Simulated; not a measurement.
# Si4Os4Sc4, PBE: a self-consistent calculation at fixed positions

Program: an electronic-structure code (development build), plane waves with its own PAW datasets. The cell is a known structure type with other elements put in, then strained and with its atoms displaced. It was generated, and needn't be a real material.

## Input

Lengths are in Å, energies in eV and positions fractional. Keys for the starting density, mixing and convergence are left out.

```yaml
crystal:
  lattice:
    - [6.477382, 0.040418, 0.036365]
    - [0.024923, 3.905995, 0.022332]
    - [0.039979, 0.039816, 7.135336]
  atoms:
    - { symbol: Si, position: [0.285214, 0.260437, 0.398831] }
    - { symbol: Si, position: [0.214441, 0.722125, 0.892163] }
    - { symbol: Si, position: [0.780899, 0.248483, 0.098567] }
    - { symbol: Si, position: [0.727474, 0.756265, 0.610787] }
    - { symbol: Os, position: [0.150297, 0.253819, 0.064659] }
    - { symbol: Os, position: [0.337289, 0.748116, 0.571286] }
    - { symbol: Os, position: [0.660357, 0.25143, 0.429651] }
    - { symbol: Os, position: [0.841468, 0.750143, 0.935675] }
    - { symbol: Sc, position: [0.00863, 0.254425, 0.685083] }
    - { symbol: Sc, position: [0.498952, 0.745381, 0.184698] }
    - { symbol: Sc, position: [0.504458, 0.234586, 0.809284] }
    - { symbol: Sc, position: [0.99728, 0.750212, 0.313798] }
kpoints:
  mp_grid: { grid: [3, 5, 3], shift: [0.0, 0.0, 0.0] }
magnetization:
  spin_polarized: false
scf:
  occupations: { method: fermi_dirac }
  lower_state_search: "off"
hamiltonian:
  pseudopotentials: { kind: paw }
  xc: pbe
basis:
  ecutwfc: 420
```

## Result

- Free energy: -56632.7132 eV per cell, -4719.3928 eV per atom (its zero depends on the PAW datasets)
- Energy extrapolated to zero smearing: -56632.5792 eV per cell
- Valence electrons: 124
- k-points at the start of the run: 23
- Spin: not polarised

Electrons near each atom are the smooth valence density's integral over a sphere (radii in Å: Si 1.40, Os 1.40, Sc 1.40). The spheres may overlap, only waves up to 11 Å⁻¹ are summed, and the values aren't ionic charges.

| Atom | Electrons |
|---|---|
| Si 1 | 4.18 |
| Si 2 | 4.29 |
| Si 3 | 4.32 |
| Si 4 | 4.10 |
| Os 5 | 15.26 |
| Os 6 | 15.25 |
| Os 7 | 15.19 |
| Os 8 | 15.33 |
| Sc 9 | 9.85 |
| Sc 10 | 9.80 |
| Sc 11 | 9.82 |
| Sc 12 | 9.81 |

Long-wave Fourier components of the smooth valence density, as its integral over the cell times exp(-iG·r), in electrons:

| h k l | d, Å | Re | Im |
|---|---|---|---|
| 0 0 1 | 7.135 | 0.31 | 0.47 |
| 1 0 0 | 6.477 | 1.21 | 0.22 |
| 1 0 1 | 4.822 | 14.8 | 0.60 |
| 1 0 -1 | 4.769 | 12.2 | 0.95 |
| 0 1 0 | 3.906 | -0.58 | 0.01 |
| 0 0 2 | 3.567 | 9.45 | -0.57 |
| 0 1 1 | 3.442 | 5.27 | 0.98 |
| 0 1 -1 | 3.410 | -5.23 | -0.33 |
| 1 1 0 | 3.363 | -0.53 | 0.56 |
| 1 -1 0 | 3.326 | -0.94 | 0.89 |
| 2 0 0 | 3.238 | 5.98 | -1.19 |
| 1 0 2 | 3.139 | -18.4 | 0.18 |
| 1 0 -2 | 3.110 | 21.1 | 0.42 |
| 1 1 1 | 3.060 | -25.0 | -1.58 |

This state isn't known to be the ground state.
